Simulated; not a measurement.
# Sc4Ga4, PBE: a self-consistent calculation at fixed positions

Program: an electronic-structure code (development build), plane waves with its own PAW datasets. The cell is a crystal's, with a point defect. It was generated, and needn't be a real material.

## Input

Lengths are in Å, energies in eV and positions fractional. Keys for the starting density, mixing and convergence are left out.

```yaml
crystal:
  lattice:
    - [3.976393, 0.031715, 0.035742]
    - [1.947961, -5.182785, 0.032504]
    - [-0.069227, 0.022341, -7.839317]
  atoms:
    - { symbol: Sc, position: [0.141079, 0.724933, 0.390772] }
    - { symbol: Sc, position: [0.174243, 0.71108, 0.871396] }
    - { symbol: Sc, position: [0.871688, 0.261306, 0.152467] }
    - { symbol: Ga, position: [0.89163, 0.294433, 0.614593] }
    - { symbol: Ga, position: [0.444057, 0.160855, 0.366786] }
    - { symbol: Sc, position: [0.454238, 0.14391, 0.87667] }
    - { symbol: Ga, position: [0.552475, 0.863534, 0.143025] }
    - { symbol: Ga, position: [0.547666, 0.856529, 0.626438] }
kpoints:
  mp_grid: { grid: [5, 4, 3], shift: [0.0, 0.5, 0.5] }
magnetization:
  spin_polarized: false
scf:
  occupations: { method: fermi_dirac }
  lower_state_search: "off"
hamiltonian:
  pseudopotentials: { kind: paw }
  xc: pbe
basis:
  ecutwfc: 420
```

## Result

- Free energy: -23676.6069 eV per cell, -2959.5759 eV per atom (its zero depends on the PAW datasets)
- Energy extrapolated to zero smearing: -23676.4773 eV per cell
- Valence electrons: 96
- k-points at the start of the run: 30
- Spin: not polarised

Electrons near each atom are the smooth valence density's integral over a sphere (radii in Å: Sc 1.40, Ga 1.40). The spheres may overlap, only waves up to 11 Å⁻¹ are summed, and the values aren't ionic charges.

| Atom | Electrons |
|---|---|
| Sc 1 | 9.46 |
| Sc 2 | 9.51 |
| Sc 3 | 9.60 |
| Ga 4 | 11.79 |
| Ga 5 | 12.29 |
| Sc 6 | 9.81 |
| Ga 7 | 12.33 |
| Ga 8 | 12.27 |

Long-wave Fourier components of the smooth valence density, as its integral over the cell times exp(-iG·r), in electrons:

| h k l | d, Å | Re | Im |
|---|---|---|---|
| 0 0 1 | 7.838 | -6.23 | -2.19 |
| 0 1 0 | 5.198 | 18.8 | -1.45 |
| 0 1 -1 | 4.344 | 3.54 | 6.51 |
| 0 1 1 | 4.320 | -1.32 | -0.49 |
| 0 0 2 | 3.919 | -3.58 | -4.73 |
| 1 0 0 | 3.733 | -14.9 | 0.06 |
| 1 1 0 | 3.694 | -11.7 | -4.79 |
| 1 0 -1 | 3.390 | -2.42 | -4.21 |
| 1 1 -1 | 3.366 | -2.10 | 0.52 |
| 1 0 1 | 3.351 | -1.59 | 2.19 |
| 1 1 1 | 3.318 | 4.67 | 4.62 |
| 0 1 -2 | 3.138 | -1.75 | 3.41 |
| 0 1 2 | 3.121 | -2.66 | -1.24 |
| 1 0 -2 | 2.723 | -25.7 | -0.17 |

This state isn't known to be the ground state.
